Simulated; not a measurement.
# NS2Cl6Sb, r2SCAN: a self-consistent calculation at fixed positions

Program: an electronic-structure code (development build), plane waves with its own PAW datasets. The cell is strained, with displaced atoms. It was generated, and needn't be a real material.

## Input

Lengths are in Å, energies in eV and positions fractional. Keys for the starting density, mixing and convergence are left out.

```yaml
crystal:
  lattice:
    - [-0.029062, -0.001097, 7.042731]
    - [4.646142, -3.978053, 3.502872]
    - [4.67538, 3.978259, -3.541096]
  atoms:
    - { symbol: "N", position: [0.999478, 0.503394, 0.48387] }
    - { symbol: S, position: [0.184154, 0.325266, 0.683538] }
    - { symbol: S, position: [0.837496, 0.682965, 0.310027] }
    - { symbol: Cl, position: [0.293522, 0.703542, 0.300877] }
    - { symbol: Cl, position: [0.672362, 0.316755, 0.695702] }
    - { symbol: Sb, position: [0.993225, 0.992624, 0.000177] }
    - { symbol: Cl, position: [0.253617, 0.173054, 0.186833] }
    - { symbol: Cl, position: [0.239517, 0.806738, 0.823548] }
    - { symbol: Cl, position: [0.753468, 0.163236, 0.159218] }
    - { symbol: Cl, position: [0.746945, 0.825922, 0.8134] }
kpoints:
  mp_grid: { grid: [4, 3, 3], shift: [0.0, 0.0, 0.5] }
magnetization:
  spin_polarized: false
scf:
  occupations: { method: fermi_dirac }
  lower_state_search: "off"
hamiltonian:
  pseudopotentials: { kind: paw }
  xc: r2scan
basis:
  ecutwfc: 500
```

## Result

- Free energy: -15200.8403 eV per cell, -1520.0840 eV per atom (its zero depends on the PAW datasets)
- Energy extrapolated to zero smearing: -15200.8402 eV per cell
- Valence electrons: 74
- k-points at the start of the run: 19
- Spin: not polarised

Electrons near each atom are the smooth valence density's integral over a sphere (radii in Å: N 1.02, S 1.32, Cl 1.28, Sb 1.40). The spheres may overlap, only waves up to 11 Å⁻¹ are summed, and the values aren't ionic charges.

| Atom | Electrons |
|---|---|
| N 1 | 5.57 |
| S 2 | 5.80 |
| S 3 | 6.14 |
| Cl 4 | 6.24 |
| Cl 5 | 6.18 |
| Sb 6 | 13.21 |
| Cl 7 | 6.18 |
| Cl 8 | 6.20 |
| Cl 9 | 6.29 |
| Cl 10 | 6.25 |

Long-wave Fourier components of the smooth valence density, as its integral over the cell times exp(-iG·r), in electrons:

| h k l | d, Å | Re | Im |
|---|---|---|---|
| 0 0 1 | 6.051 | 11.1 | -0.20 |
| 0 1 0 | 6.051 | 10.5 | 1.48 |
| 1 0 -1 | 5.641 | 11.2 | 3.14 |
| 1 1 0 | 5.597 | 10.5 | 3.69 |
| 1 1 -1 | 5.274 | 17.9 | 0.14 |
| 1 0 0 | 5.272 | 16.5 | -0.24 |
| 0 1 1 | 4.661 | 21.3 | -0.64 |
| 0 1 -1 | 3.978 | 20.9 | 1.29 |
| 2 1 -1 | 3.521 | 10.6 | 0.26 |
| 1 0 -2 | 3.503 | 11.6 | 0.01 |
| 1 -1 -1 | 3.503 | 12.6 | -0.07 |
| 1 2 0 | 3.482 | 12.3 | 2.21 |
| 1 1 1 | 3.481 | 13.0 | 1.93 |
| 1 1 -2 | 3.251 | 4.43 | 0.89 |

This state isn't known to be the ground state.
